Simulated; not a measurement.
# O6Ba2YRu, r2SCAN: a self-consistent calculation at fixed positions

Program: an electronic-structure code (development build), plane waves with its own PAW datasets. The cell is a slab in vacuum. It was generated, and needn't be a real material.

## Input

Lengths are in Å, energies in eV and positions fractional. Keys for the starting density, mixing and convergence are left out.

```yaml
crystal:
  lattice:
    - [5.909118, 0.0, 0.0]
    - [0.16324, -8.313664, 0.0]
    - [0.0, 0.0, 18.6306054]
  atoms:
    - { symbol: O, position: [0.651066, 0.605062, 0.53089345] }
    - { symbol: O, position: [0.153962, 0.111361, 0.53973245] }
    - { symbol: O, position: [0.618611, 0.125486, 0.54376147] }
    - { symbol: O, position: [0.107044, 0.615845, 0.53001192] }
    - { symbol: O, position: [0.895609, 0.37, 0.46285578] }
    - { symbol: O, position: [0.879063, 0.871804, 0.46055479] }
    - { symbol: Ba, position: [0.372733, 0.382566, 0.45623853] }
    - { symbol: Ba, position: [0.363214, 0.867454, 0.46467905] }
    - { symbol: "Y", position: [0.894005, 0.120912, 0.45929153] }
    - { symbol: Ru, position: [0.894316, 0.623051, 0.46033002] }
kpoints:
  mp_grid: { grid: [3, 2, 1], shift: [0.0, 0.5, 0.0] }
magnetization:
  spin_polarized: false
scf:
  occupations: { method: fermi_dirac }
  lower_state_search: "off"
hamiltonian:
  pseudopotentials: { kind: paw }
  xc: r2scan
efield:
  axis: 3
  dipole_correction: true
basis:
  ecutwfc: 500
```

## Result

- Free energy: -25087.0441 eV per cell, -2508.7044 eV per atom (its zero depends on the PAW datasets)
- Energy extrapolated to zero smearing: -25086.8305 eV per cell
- Valence electrons: 83
- k-points at the start of the run: 3
- Spin: not polarised

Electrons near each atom are the smooth valence density's integral over a sphere (radii in Å: O 0.95, Ba 1.40, Y 1.40, Ru 1.40). The spheres may overlap, only waves up to 11 Å⁻¹ are summed, and the values aren't ionic charges.

| Atom | Electrons |
|---|---|
| O 1 | 5.46 |
| O 2 | 5.46 |
| O 3 | 5.38 |
| O 4 | 5.57 |
| O 5 | 5.63 |
| O 6 | 5.64 |
| Ba 7 | 7.31 |
| Ba 8 | 7.32 |
| Y 9 | 9.32 |
| Ru 10 | 15.41 |

Long-wave Fourier components of the smooth valence density, as its integral over the cell times exp(-iG·r), in electrons:

| h k l | d, Å | Re | Im |
|---|---|---|---|
| 0 0 1 | 18.631 | -79.2 | -8.37 |
| 0 0 2 | 9.315 | 68.6 | 14.9 |
| 0 1 0 | 8.314 | -4.36 | 3.58 |
| 0 1 1 | 7.592 | 5.79 | -1.77 |
| 0 1 -1 | 7.592 | 2.74 | -5.46 |
| 0 0 3 | 6.210 | -53.6 | -18.6 |
| 0 1 2 | 6.203 | -6.84 | 0.37 |
| 0 1 -2 | 6.203 | -1.18 | 7.01 |
| 1 0 0 | 5.908 | 17.1 | 11.2 |
| 1 0 1 | 5.632 | -13.8 | -15.1 |
| 1 0 -1 | 5.632 | -19.0 | -6.40 |
| 1 0 2 | 4.989 | 9.64 | 17.8 |
| 1 0 -2 | 4.989 | 19.6 | 1.40 |
| 0 1 3 | 4.975 | 7.43 | 0.43 |

This state isn't known to be the ground state.
